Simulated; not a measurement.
# Hg4Se8, r2SCAN: a self-consistent calculation at fixed positions

Program: an electronic-structure code (development build), plane waves with its own PAW datasets. The cell is a known structure type with other elements put in, then strained and with its atoms displaced. It was generated, and needn't be a real material.

## Input

Lengths are in Å, energies in eV and positions fractional. Keys for the starting density, mixing and convergence are left out.

```yaml
crystal:
  lattice:
    - [6.165753, -0.021699, -0.003652]
    - [-0.012076, 3.442001, 0.010628]
    - [-0.008179, 0.042772, 13.684301]
  atoms:
    - { symbol: Hg, position: [0.52842, 0.959, 0.007756] }
    - { symbol: Hg, position: [0.452658, 0.552372, 0.468891] }
    - { symbol: Hg, position: [0.888973, 0.443026, 0.006724] }
    - { symbol: Hg, position: [0.136323, 0.057776, 0.51267] }
    - { symbol: Se, position: [0.312044, 0.521616, 0.088752] }
    - { symbol: Se, position: [0.714127, 0.04462, 0.596474] }
    - { symbol: Se, position: [0.340118, 0.952115, 0.355026] }
    - { symbol: Se, position: [0.657938, 0.42485, 0.846586] }
    - { symbol: Se, position: [0.859815, 0.469954, 0.398839] }
    - { symbol: Se, position: [0.150613, 0.990571, 0.899607] }
    - { symbol: Se, position: [0.794364, 0.952095, 0.130895] }
    - { symbol: Se, position: [0.198282, 0.511993, 0.652046] }
kpoints:
  mp_grid: { grid: [3, 5, 2], shift: [0.0, 0.5, 0.0] }
magnetization:
  spin_polarized: false
scf:
  occupations: { method: fermi_dirac }
  lower_state_search: "off"
hamiltonian:
  pseudopotentials: { kind: paw }
  xc: r2scan
basis:
  ecutwfc: 500
```

## Result

- Free energy: -99125.5231 eV per cell, -8260.4603 eV per atom (its zero depends on the PAW datasets)
- Energy extrapolated to zero smearing: -99125.2983 eV per cell
- Valence electrons: 208
- k-points at the start of the run: 16
- Spin: not polarised

Electrons near each atom are the smooth valence density's integral over a sphere (radii in Å: Hg 1.40, Se 1.40). The spheres may overlap, only waves up to 11 Å⁻¹ are summed, and the values aren't ionic charges.

| Atom | Electrons |
|---|---|
| Hg 1 | 19.05 |
| Hg 2 | 19.00 |
| Hg 3 | 18.90 |
| Hg 4 | 18.88 |
| Se 5 | 15.16 |
| Se 6 | 14.71 |
| Se 7 | 15.34 |
| Se 8 | 14.79 |
| Se 9 | 14.80 |
| Se 10 | 14.80 |
| Se 11 | 15.23 |
| Se 12 | 14.87 |

Long-wave Fourier components of the smooth valence density, as its integral over the cell times exp(-iG·r), in electrons:

| h k l | d, Å | Re | Im |
|---|---|---|---|
| 0 0 1 | 13.684 | 1.78 | -1.61 |
| 0 0 2 | 6.842 | 75.8 | 1.31 |
| 1 0 0 | 6.166 | -7.24 | -3.79 |
| 1 0 -1 | 5.624 | -1.96 | 17.1 |
| 1 0 1 | 5.619 | -0.19 | 27.9 |
| 1 0 -2 | 4.583 | -6.85 | 3.35 |
| 1 0 2 | 4.578 | 0.88 | -7.73 |
| 0 0 3 | 4.561 | 6.66 | -16.4 |
| 1 0 -3 | 3.669 | -0.19 | -15.2 |
| 1 0 3 | 3.665 | 2.10 | 8.29 |
| 0 1 0 | 3.442 | 0.27 | -2.41 |
| 0 0 4 | 3.421 | -25.2 | -7.39 |
| 0 1 1 | 3.343 | 12.4 | -3.26 |
| 0 1 -1 | 3.333 | -9.59 | 7.60 |

This state isn't known to be the ground state.
